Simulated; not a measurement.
# SCe, r2SCAN: a self-consistent calculation at fixed positions

Program: an electronic-structure code (development build), plane waves with its own PAW datasets. The cell is a known structure type with other elements put in, then strained and with its atoms displaced. It was generated, and needn't be a real material.

## Input

Lengths are in Å, energies in eV and positions fractional. Keys for the starting density, mixing and convergence are left out.

```yaml
crystal:
  lattice:
    - [-0.007364, 2.723485, 2.742508]
    - [2.747067, -0.061921, 2.797066]
    - [2.685293, 2.716268, -0.000147]
  atoms:
    - { symbol: S, position: [0.478404, 0.520273, 0.518033] }
    - { symbol: Ce, position: [0.001316, 0.016005, 0.005256] }
kpoints:
  mp_grid: { grid: [6, 6, 6], shift: [0.5, 0.5, 0.0] }
magnetization:
  spin_polarized: false
scf:
  occupations: { method: fermi_dirac }
  lower_state_search: standard
hamiltonian:
  pseudopotentials: { kind: paw }
  xc: r2scan
basis:
  ecutwfc: 500
```

## Result

- Free energy: -7499.8728 eV per cell, -3749.9364 eV per atom (its zero depends on the PAW datasets)
- Energy extrapolated to zero smearing: -7499.8135 eV per cell
- Valence electrons: 18
- k-points at the start of the run: 108
- Spin: not polarised

Electrons near each atom are the smooth valence density's integral over a sphere (radii in Å: S 1.32, Ce 1.40). The spheres may overlap, only waves up to 11 Å⁻¹ are summed, and the values aren't ionic charges.

| Atom | Electrons |
|---|---|
| S 1 | 5.66 |
| Ce 2 | 9.48 |

Long-wave Fourier components of the smooth valence density, as the integral over the cell of the density times exp(-iG·r), in electrons:

| h k l | d, Å | Re | Im |
|---|---|---|---|
| 0 1 0 | 3.240 | 2.14 | -0.13 |
| 1 0 0 | 3.156 | 2.08 | -0.44 |
| 1 1 1 | 3.144 | 2.01 | -0.40 |
| 0 0 1 | 3.144 | 2.06 | 0.17 |
| 1 1 0 | 2.769 | 6.19 | -0.41 |
| 1 0 1 | 2.750 | 6.11 | -0.11 |
| 0 1 1 | 2.719 | 5.86 | -1.03 |
| 0 1 -1 | 1.970 | 2.13 | -0.10 |
| 1 2 1 | 1.959 | 2.01 | -0.49 |
| 1 -1 0 | 1.958 | 2.02 | 0.32 |
| 2 1 1 | 1.933 | 1.92 | -0.16 |
| 1 0 -1 | 1.921 | 1.84 | 0.20 |
| 1 1 2 | 1.910 | 1.76 | -0.34 |
| 1 2 0 | 1.688 | 0.21 | -0.06 |

This state isn't known to be the ground state. Spin polarisation was switched off, and a magnetic state may lie much lower.
